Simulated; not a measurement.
# LaZn5, a composed functional: a self-consistent calculation at fixed positions

Program: an electronic-structure code (development build), plane waves with its own PAW datasets. The cell is a known structure type with other elements put in, at an estimated volume. It was generated, and needn't be a real material.

## Input

Lengths are in Å, energies in eV and positions fractional. Keys for the starting density, mixing and convergence are left out.

```yaml
crystal:
  lattice:
    - [2.720379, 4.711832, 0.0]
    - [-2.720379, 4.711832, 0.0]
    - [0.0, 0.0, 4.274596]
  atoms:
    - { symbol: La, position: [0.0, 0.0, 0.0] }
    - { symbol: Zn, position: [0.5, 0.5, 0.5] }
    - { symbol: Zn, position: [0.5, 0.0, 0.5] }
    - { symbol: Zn, position: [0.0, 0.5, 0.5] }
    - { symbol: Zn, position: [0.3333, 0.3334, 0.0] }
    - { symbol: Zn, position: [0.6666, 0.6667, 0.0] }
kpoints:
  mp_grid: { grid: [2, 2, 3], shift: [0, 0, 0] }
magnetization:
  spin_polarized: false
scf:
  occupations: { method: fermi_dirac }
hamiltonian:
  pseudopotentials: { kind: paw }
  xc:
    exchange: pbe
    correlation: pbe
    exx: { coeff: 0.214, omega: 0.199 }
basis:
  ecutwfc: 420
```

## Result

The hybrid ran on the mesh above. Its free energy and density were then corrected to a 4×4×4 mesh, by adding the change that a PBE run showed between the two meshes.

- Free energy: -22850.7008 eV per cell, -3808.4501 eV per atom (its zero depends on the PAW datasets)
- Valence electrons: 71
- k-points at the start of the run: 6
- Spin: not polarised

Electrons near each atom are the smooth valence density's integral over a sphere (radii in Å: La 1.40, Zn 1.40). The spheres may overlap, only waves up to 11 Å⁻¹ are summed, and the values aren't ionic charges.

| Atom | Electrons |
|---|---|
| La 1 | 8.16 |
| Zn 2 | 11.37 |
| Zn 3 | 11.36 |
| Zn 4 | 11.36 |
| Zn 5 | 11.43 |
| Zn 6 | 11.43 |

Long-wave Fourier components of the smooth valence density, as its integral over the cell times exp(-iG·r), in electrons:

| h k l | d, Å | Re | Im |
|---|---|---|---|
| 0 1 0 | 4.712 | -13.5 | 0.00 |
| 1 0 0 | 4.712 | -13.5 | 0.00 |
| 1 1 0 | 4.712 | -13.5 | 0.00 |
| 0 0 1 | 4.275 | -3.62 | 0.00 |
| 0 1 1 | 3.166 | 4.26 | 0.00 |
| 0 1 -1 | 3.166 | 4.26 | 0.00 |
| 1 0 1 | 3.166 | 4.26 | 0.00 |
| 1 0 -1 | 3.166 | 4.26 | 0.00 |
| 1 1 1 | 3.166 | 4.26 | 0.00 |
| 1 1 -1 | 3.166 | 4.26 | 0.00 |
| 1 -1 0 | 2.720 | 11.2 | 0.01 |
| 1 2 0 | 2.720 | 11.2 | -0.01 |
| 2 1 0 | 2.720 | 11.2 | 0.01 |
| 0 2 0 | 2.356 | 16.8 | 0.00 |

This state isn't known to be the ground state.
